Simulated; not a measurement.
# CoTe4SnCu2, PBE with spin-orbit coupling: a self-consistent calculation at fixed positions

Program: an electronic-structure code (development build), plane waves with its own PAW datasets. The cell is a known structure type with other elements put in, at an estimated volume. It was generated, and needn't be a real material.

## Input

Lengths are in Å, energies in eV and positions fractional. Keys for the starting density, mixing and convergence are left out.

```yaml
crystal:
  lattice:
    - [0.0, 6.018056, 0.0]
    - [6.018056, 0.0, 0.0]
    - [3.009028, 3.009028, -6.007119]
  atoms:
    - { symbol: Co, position: [0.0, 0.0, 0.0] }
    - { symbol: Te, position: [0.3702, 0.3702, 0.7384] }
    - { symbol: Te, position: [0.6298, 0.1086, 0.2616] }
    - { symbol: Te, position: [0.8914, 0.8914, 0.7384] }
    - { symbol: Te, position: [0.1086, 0.6298, 0.2616] }
    - { symbol: Sn, position: [0.5, 0.5, 0.0] }
    - { symbol: Cu, position: [0.75, 0.25, 0.5] }
    - { symbol: Cu, position: [0.25, 0.75, 0.5] }
kpoints:
  mp_grid: { grid: [4, 4, 3], shift: [0.0, 0.0, 0.5] }
magnetization:
  noncollinear: true
  spin_orbit: true
scf:
  occupations: { method: fermi_dirac, width: 0.1493 }
hamiltonian:
  pseudopotentials: { kind: paw_fr }
  xc: pbe
basis:
  ecutwfc: 420
```

## Result

- Free energy: -52334.6217 eV per cell, -6541.8277 eV per atom (its zero depends on the PAW datasets)
- Energy extrapolated to zero smearing: -52334.3696 eV per cell
- Valence electrons: 133
- k-points at the start of the run: 17
- Spin: spinor wavefunctions, with every site's spin moment under 0.01 μB

Electrons near each atom are the smooth valence density's integral over a sphere (radii in Å: Co 1.39, Te 1.40, Sn 1.40, Cu 1.40). The spheres may overlap, only waves up to 11 Å⁻¹ are summed, and the values aren't ionic charges.

| Atom | Electrons |
|---|---|
| Co 1 | 16.51 |
| Te 2 | 14.23 |
| Te 3 | 14.23 |
| Te 4 | 14.23 |
| Te 5 | 14.23 |
| Sn 6 | 12.38 |
| Cu 7 | 18.62 |
| Cu 8 | 18.62 |

Long-wave Fourier components of the smooth valence density, as its integral over the cell times exp(-iG·r), in electrons:

| h k l | d, Å | Re | Im |
|---|---|---|---|
| 0 0 1 | 6.007 | -11.7 | 0.00 |
| 0 1 0 | 5.381 | 6.34 | 0.00 |
| 0 1 1 | 5.381 | 6.34 | 0.00 |
| 1 0 0 | 5.381 | 6.34 | 0.00 |
| 1 0 1 | 5.381 | 6.34 | 0.00 |
| 1 1 1 | 4.255 | -8.04 | 0.00 |
| 1 -1 0 | 4.255 | -8.04 | 0.00 |
| 1 1 0 | 3.472 | 53.5 | 41.8 |
| 1 1 2 | 3.472 | 53.5 | -41.8 |
| 1 -1 1 | 3.472 | 53.5 | 41.8 |
| 1 -1 -1 | 3.472 | 53.5 | -41.8 |
| 0 1 2 | 3.334 | 2.33 | 0.00 |
| 0 1 -1 | 3.334 | 2.33 | 0.00 |
| 1 0 2 | 3.334 | 2.33 | 0.00 |

A later search on this cell and these settings reached a state 35 meV per atom lower, so the state above isn't the ground state.
